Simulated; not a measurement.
# S8Si4, a composed functional: a self-consistent calculation at fixed positions

Program: an electronic-structure code (development build), plane waves with its own PAW datasets. The cell is a known structure type with other elements put in, at an estimated volume. It was generated, and needn't be a real material.

## Input

Lengths are in Å, energies in eV and positions fractional. Keys for the starting density, mixing and convergence are left out.

```yaml
crystal:
  lattice:
    - [5.706266, 0.0, 0.0]
    - [0.0, 4.363433, 0.0]
    - [0.0, 0.0, 8.486003]
  atoms:
    - { symbol: S, position: [0.04, 0.25, 0.21] }
    - { symbol: S, position: [0.46, 0.75, 0.71] }
    - { symbol: S, position: [0.54, 0.25, 0.29] }
    - { symbol: S, position: [0.96, 0.75, 0.79] }
    - { symbol: S, position: [0.17, 0.25, 0.57] }
    - { symbol: S, position: [0.33, 0.75, 0.07] }
    - { symbol: S, position: [0.67, 0.25, 0.93] }
    - { symbol: S, position: [0.83, 0.75, 0.43] }
    - { symbol: Si, position: [0.71, 0.25, 0.61] }
    - { symbol: Si, position: [0.79, 0.75, 0.11] }
    - { symbol: Si, position: [0.21, 0.25, 0.89] }
    - { symbol: Si, position: [0.29, 0.75, 0.39] }
kpoints:
  mp_grid: { grid: [3, 4, 2], shift: [0.0, 0.5, 0.5] }
magnetization:
  spin_polarized: false
scf:
  occupations: { method: methfessel_paxton, width: 0.0685 }
  lower_state_search: "off"
hamiltonian:
  pseudopotentials: { kind: paw }
  xc:
    exchange: { pbe: { weight: 1.0, kappa: 0.886, mu: 0.2062 } }
    correlation: pbe
basis:
  ecutwfc: 420
```

## Result

- Free energy: -9729.1658 eV per cell, -810.7638 eV per atom (its zero depends on the PAW datasets)
- Energy extrapolated to zero smearing: -9729.1656 eV per cell
- Valence electrons: 64
- k-points at the start of the run: 4
- Spin: not polarised

Electrons near each atom are the smooth valence density's integral over a sphere (radii in Å: S 1.32, Si 1.40). The spheres may overlap, only waves up to 11 Å⁻¹ are summed, and the values aren't ionic charges.

| Atom | Electrons |
|---|---|
| S 1 | 5.05 |
| S 2 | 5.05 |
| S 3 | 5.05 |
| S 4 | 5.05 |
| S 5 | 5.10 |
| S 6 | 5.10 |
| S 7 | 5.10 |
| S 8 | 5.10 |
| Si 9 | 2.78 |
| Si 10 | 2.78 |
| Si 11 | 2.78 |
| Si 12 | 2.78 |

Long-wave Fourier components of the smooth valence density, as its integral over the cell times exp(-iG·r), in electrons:

| h k l | d, Å | Re | Im |
|---|---|---|---|
| 1 0 1 | 4.735 | -1.60 | 0.00 |
| 1 0 -1 | 4.735 | -1.60 | 0.00 |
| 0 0 2 | 4.243 | -2.24 | 0.00 |
| 0 1 1 | 3.881 | -3.50 | 0.00 |
| 0 1 -1 | 3.881 | 3.50 | 0.00 |
| 1 0 2 | 3.405 | -4.91 | 0.00 |
| 1 0 -2 | 3.405 | 4.91 | 0.00 |
| 1 1 1 | 3.209 | 4.98 | 0.00 |
| 1 1 -1 | 3.209 | 4.98 | 0.00 |
| 1 -1 1 | 3.209 | -4.98 | 0.00 |
| 1 -1 -1 | 3.209 | -4.98 | 0.00 |
| 2 0 0 | 2.853 | 0.50 | 0.00 |
| 1 1 2 | 2.684 | -6.30 | 0.00 |
| 1 1 -2 | 2.684 | 6.30 | 0.00 |

This state isn't known to be the ground state.
